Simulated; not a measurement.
# YbP2Ni2, PBE0: a self-consistent calculation at fixed positions

Program: an electronic-structure code (development build), plane waves with its own PAW datasets. The cell matches entry 1538727 of the Crystallography Open Database, at 1.005 times its volume per atom.

## Input

Lengths are in Å, energies in eV and positions fractional. Keys for the starting density, mixing and convergence are left out.

```yaml
crystal:
  lattice:
    - [0.0, 3.839876, 0.0]
    - [3.839876, 0.0, 0.0]
    - [1.919938, 1.919938, -4.670499]
  atoms:
    - { symbol: Yb, position: [0.0, 0.0, 0.0] }
    - { symbol: P, position: [0.375, 0.375, 0.25] }
    - { symbol: P, position: [0.625, 0.625, 0.75] }
    - { symbol: Ni, position: [0.75, 0.25, 0.5] }
    - { symbol: Ni, position: [0.25, 0.75, 0.5] }
kpoints:
  mp_grid: { grid: [3, 3, 2], shift: [0, 0, 0] }
magnetization:
  spin_polarized: false
scf:
  occupations: { method: cold, width: 0.0131 }
hamiltonian:
  pseudopotentials: { kind: paw }
  xc: pbe0
basis:
  ecutwfc: 420
```

## Result

The hybrid ran on the mesh above. Its free energy and density were then corrected to a 5×5×4 mesh, by adding the change that a PBE run showed between the two meshes.

- Free energy: -26984.5872 eV per cell, -5396.9174 eV per atom (its zero depends on the PAW datasets)
- Valence electrons: 70
- k-points at the start of the run: 8
- Spin: not polarised

Electrons near each atom are the smooth valence density's integral over a sphere (radii in Å: Yb 1.40, P 1.39, Ni 1.38). The spheres may overlap, only waves up to 11 Å⁻¹ are summed, and the values aren't ionic charges.

| Atom | Electrons |
|---|---|
| Yb 1 | 22.28 |
| P 2 | 5.05 |
| P 3 | 5.05 |
| Ni 4 | 18.33 |
| Ni 5 | 18.33 |

Long-wave Fourier components of the smooth valence density, as its integral over the cell times exp(-iG·r), in electrons:

| h k l | d, Å | Re | Im |
|---|---|---|---|
| 0 0 1 | 4.670 | -11.8 | 0.00 |
| 0 1 0 | 3.551 | 14.7 | 0.00 |
| 0 1 1 | 3.551 | 14.7 | 0.00 |
| 1 0 0 | 3.551 | 14.7 | 0.00 |
| 1 0 1 | 3.551 | 14.7 | 0.00 |
| 1 1 1 | 2.715 | -7.79 | 0.00 |
| 1 -1 0 | 2.715 | -7.80 | 0.00 |
| 0 1 2 | 2.418 | 15.6 | 0.00 |
| 0 1 -1 | 2.418 | 15.6 | 0.00 |
| 1 0 2 | 2.418 | 15.6 | 0.00 |
| 1 0 -1 | 2.418 | 15.6 | 0.00 |
| 1 1 0 | 2.347 | 37.7 | 0.00 |
| 1 1 2 | 2.347 | 37.7 | 0.00 |
| 1 -1 1 | 2.347 | 37.7 | 0.00 |

This state isn't known to be the ground state.
